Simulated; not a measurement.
# Se6Re4, r2SCAN: a self-consistent calculation at fixed positions

Program: an electronic-structure code (development build), plane waves with its own PAW datasets. The cell is a known structure type with other elements put in, at an estimated volume. It was generated, and needn't be a real material.

## Input

Lengths are in Å, energies in eV and positions fractional. Keys for the starting density, mixing and convergence are left out.

```yaml
crystal:
  lattice:
    - [3.755578, 0.0, 0.0]
    - [-1.877789, 3.252426, 0.0]
    - [0.0, -2.168281, 15.914842]
  atoms:
    - { symbol: Se, position: [0.145, 0.29, 0.435] }
    - { symbol: Se, position: [0.855, 0.71, 0.565] }
    - { symbol: Re, position: [0.347, 0.694, 0.041] }
    - { symbol: Re, position: [0.653, 0.306, 0.959] }
    - { symbol: Se, position: [0.042, 0.084, 0.126] }
    - { symbol: Se, position: [0.958, 0.916, 0.874] }
    - { symbol: Re, position: [0.45, 0.9, 0.35] }
    - { symbol: Re, position: [0.55, 0.1, 0.65] }
    - { symbol: Se, position: [0.241, 0.482, 0.723] }
    - { symbol: Se, position: [0.759, 0.518, 0.277] }
kpoints:
  mp_grid: { grid: [6, 6, 2], shift: [0.0, 0.0, 0.0] }
magnetization:
  spin_polarized: false
scf:
  occupations: { method: fermi_dirac }
  lower_state_search: "off"
hamiltonian:
  pseudopotentials: { kind: paw }
  xc: r2scan
basis:
  ecutwfc: 500
```

## Result

- Free energy: -76387.9136 eV per cell, -7638.7914 eV per atom (its zero depends on the PAW datasets)
- Energy extrapolated to zero smearing: -76387.7224 eV per cell
- Valence electrons: 156
- k-points at the start of the run: 26
- Spin: not polarised

Electrons near each atom are the smooth valence density's integral over a sphere (radii in Å: Se 1.40, Re 1.40). The spheres may overlap, only waves up to 11 Å⁻¹ are summed, and the values aren't ionic charges.

| Atom | Electrons |
|---|---|
| Se 1 | 15.20 |
| Se 2 | 15.20 |
| Re 3 | 13.84 |
| Re 4 | 13.84 |
| Se 5 | 15.16 |
| Se 6 | 15.16 |
| Re 7 | 13.76 |
| Re 8 | 13.76 |
| Se 9 | 15.33 |
| Se 10 | 15.33 |

Long-wave Fourier components of the smooth valence density, as its integral over the cell times exp(-iG·r), in electrons:

| h k l | d, Å | Re | Im |
|---|---|---|---|
| 0 0 1 | 15.915 | -0.99 | 0.00 |
| 0 0 2 | 7.957 | 7.18 | 0.00 |
| 0 0 3 | 5.305 | 24.6 | 0.00 |
| 0 0 4 | 3.979 | -13.1 | 0.00 |
| 1 0 0 | 3.245 | 10.1 | 0.00 |
| 1 -1 0 | 3.245 | 10.1 | 0.00 |
| 0 1 -1 | 3.245 | 10.1 | 0.00 |
| 1 0 -1 | 3.223 | -0.38 | 0.00 |
| 1 -1 1 | 3.223 | -0.38 | 0.00 |
| 0 1 0 | 3.223 | -0.38 | 0.00 |
| 0 0 5 | 3.183 | -17.0 | 0.00 |
| 1 0 1 | 3.138 | 5.44 | 0.00 |
| 1 -1 -1 | 3.138 | 5.44 | 0.00 |
| 0 1 -2 | 3.138 | 5.44 | 0.00 |

This state isn't known to be the ground state.
